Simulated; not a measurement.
# Sb2Cl10, PBE: a self-consistent calculation at fixed positions

Program: an electronic-structure code (development build), plane waves with its own PAW datasets. The cell is disordered. It was generated, and needn't be a real material.

## Input

Lengths are in Å, energies in eV and positions fractional. Keys for the starting density, mixing and convergence are left out.

```yaml
crystal:
  lattice:
    - [5.983301, 0.25948, 1.025235]
    - [-0.771624, 8.294625, -0.031812]
    - [-0.92062, 2.226814, 7.502764]
  atoms:
    - { symbol: Sb, position: [0.82113, 0.321447, 0.434729] }
    - { symbol: Sb, position: [0.553488, 0.120893, 0.014876] }
    - { symbol: Cl, position: [0.346866, 0.386591, 0.229319] }
    - { symbol: Cl, position: [0.202538, 0.698259, 0.664563] }
    - { symbol: Cl, position: [0.646009, 0.525018, 0.728505] }
    - { symbol: Cl, position: [0.783168, 0.641023, 0.059276] }
    - { symbol: Cl, position: [0.028409, 0.366099, 0.946022] }
    - { symbol: Cl, position: [0.297703, 0.285355, 0.639139] }
    - { symbol: Cl, position: [0.744239, 0.90705, 0.656486] }
    - { symbol: Cl, position: [0.572232, 0.768908, 0.359481] }
    - { symbol: Cl, position: [0.052004, 0.984802, 0.926138] }
    - { symbol: Cl, position: [0.057718, 0.006911, 0.312026] }
kpoints:
  mp_grid: { grid: [3, 3, 3], shift: [0.0, 0.5, 0.5] }
magnetization:
  spin_polarized: false
scf:
  occupations: { method: fermi_dirac }
  lower_state_search: "off"
hamiltonian:
  pseudopotentials: { kind: paw }
  xc: pbe
basis:
  ecutwfc: 420
```

## Result

- Free energy: -23758.4527 eV per cell, -1979.8711 eV per atom (its zero depends on the PAW datasets)
- Energy extrapolated to zero smearing: -23758.1768 eV per cell
- Valence electrons: 100
- k-points at the start of the run: 14
- Spin: not polarised

Electrons near each atom are the smooth valence density's integral over a sphere (radii in Å: Sb 1.40, Cl 1.28). The spheres may overlap, only waves up to 11 Å⁻¹ are summed, and the values aren't ionic charges.

| Atom | Electrons |
|---|---|
| Sb 1 | 12.42 |
| Sb 2 | 12.41 |
| Cl 3 | 5.97 |
| Cl 4 | 5.88 |
| Cl 5 | 5.92 |
| Cl 6 | 5.91 |
| Cl 7 | 5.94 |
| Cl 8 | 5.98 |
| Cl 9 | 5.92 |
| Cl 10 | 5.91 |
| Cl 11 | 5.93 |
| Cl 12 | 5.95 |

Long-wave Fourier components of the smooth valence density, as the integral over the cell of the density times exp(-iG·r), in electrons:

| h k l | d, Å | Re | Im |
|---|---|---|---|
| 0 1 0 | 7.957 | -0.13 | -14.1 |
| 0 0 1 | 7.524 | 1.26 | 0.87 |
| 0 1 1 | 6.496 | 2.62 | -4.83 |
| 1 0 0 | 6.051 | -0.68 | 12.9 |
| 1 -1 0 | 4.985 | 2.40 | -1.26 |
| 1 0 1 | 4.899 | -0.39 | -0.70 |
| 0 1 -1 | 4.810 | 13.2 | -0.87 |
| 1 1 0 | 4.664 | -1.09 | -1.53 |
| 1 0 -1 | 4.551 | -6.04 | -3.60 |
| 1 1 1 | 4.447 | -18.3 | 9.36 |
| 1 -1 -1 | 4.409 | -1.34 | -9.85 |
| 0 2 1 | 4.038 | 15.9 | -16.2 |
| 0 2 0 | 3.979 | -3.67 | 6.05 |
| 1 -1 1 | 3.942 | 0.87 | -9.08 |

This state isn't known to be the ground state.
